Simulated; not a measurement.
# Cl2O5Sr3Co2, a composed functional: a self-consistent calculation at fixed positions

Program: an electronic-structure code (development build), plane waves with its own PAW datasets. The cell is a slab in vacuum. It was generated, and needn't be a real material.

## Input

Lengths are in Å, energies in eV and positions fractional. Keys for the starting density, mixing and convergence are left out.

```yaml
crystal:
  lattice:
    - [3.786785, 0.0, 0.0]
    - [2.088467, -12.021892, 0.0]
    - [0.0, 0.0, 11.009785]
  atoms:
    - { symbol: Cl, position: [0.25892, 0.437088, 0.210018] }
    - { symbol: Cl, position: [0.691101, 0.609432, 0.022787] }
    - { symbol: O, position: [0.507274, 0.026537, 0.301324] }
    - { symbol: Sr, position: [0.017538, 0.012805, 0.123063] }
    - { symbol: Sr, position: [0.148376, 0.714129, 0.161895] }
    - { symbol: Sr, position: [0.866568, 0.335217, 0.068138] }
    - { symbol: Co, position: [0.44275, 0.187377, 0.276947], spin: 3.0 }
    - { symbol: Co, position: [0.575618, 0.889858, 0.326822], spin: 3.0 }
    - { symbol: O, position: [0.099022, 0.859161, 0.326328] }
    - { symbol: O, position: [0.586032, 0.847593, 0.161745] }
    - { symbol: O, position: [0.891917, 0.203393, 0.259147] }
    - { symbol: O, position: [0.384731, 0.194178, 0.091654] }
kpoints:
  mp_grid: { grid: [5, 2, 1], shift: [0.0, 0.5, 0.0] }
magnetization:
  spin_polarized: true
scf:
  occupations: { method: fermi_dirac }
hamiltonian:
  pseudopotentials: { kind: paw }
  xc: { exchange: rpbe, correlation: pbe }
basis:
  ecutwfc: 420
```

## Result

- Free energy: -25934.0739 eV per cell, -2161.1728 eV per atom (its zero depends on the PAW datasets)
- Energy extrapolated to zero smearing: -25933.9745 eV per cell
- Valence electrons: 108
- k-points at the start of the run: 5
- Spin: collinear
- Total spin moment of the cell: about -0.2 μB

Electrons near each atom are the smooth valence density's integral over a sphere (radii in Å: Cl 1.28, O 0.95, Sr 1.40, Co 1.39). The spheres may overlap, only waves up to 11 Å⁻¹ are summed, and the values aren't ionic charges. The spin moments are the program's own, from other spheres that don't overlap.

| Atom | Electrons | Spin moment, μB |
|---|---|---|
| Cl 1 | 6.29 | 0.01 |
| Cl 2 | 6.29 | 0.00 |
| O 3 | 5.72 | -0.17 |
| Sr 4 | 7.98 | 0.00 |
| Sr 5 | 8.12 | 0.00 |
| Sr 6 | 8.10 | 0.00 |
| Co 7 | 16.91 | 2.18 |
| Co 8 | 17.63 | -2.11 |
| O 9 | 5.62 | -0.27 |
| O 10 | 5.65 | -0.14 |
| O 11 | 5.65 | 0.32 |
| O 12 | 5.57 | 0.14 |

Long-wave Fourier components of the smooth valence density, as its integral over the cell times exp(-iG·r), in electrons:

| h k l | d, Å | Re | Im |
|---|---|---|---|
| 0 1 0 | 12.022 | 26.8 | -5.47 |
| 0 0 1 | 11.010 | 20.7 | -81.6 |
| 0 1 1 | 8.119 | -17.7 | -32.7 |
| 0 1 -1 | 8.119 | -6.97 | 22.4 |
| 0 2 0 | 6.011 | -12.6 | 6.93 |
| 0 0 2 | 5.505 | -34.2 | -8.82 |
| 0 2 1 | 5.276 | 3.10 | 1.90 |
| 0 2 -1 | 5.276 | -12.3 | -19.1 |
| 0 1 2 | 5.005 | -27.0 | 18.8 |
| 0 1 -2 | 5.005 | -16.3 | -8.69 |
| 0 2 2 | 4.060 | -1.99 | 1.05 |
| 0 2 -2 | 4.060 | 14.8 | -9.03 |
| 0 3 0 | 4.007 | -17.2 | 18.0 |
| 0 3 1 | 3.766 | 25.2 | 16.0 |

This state isn't known to be the ground state.
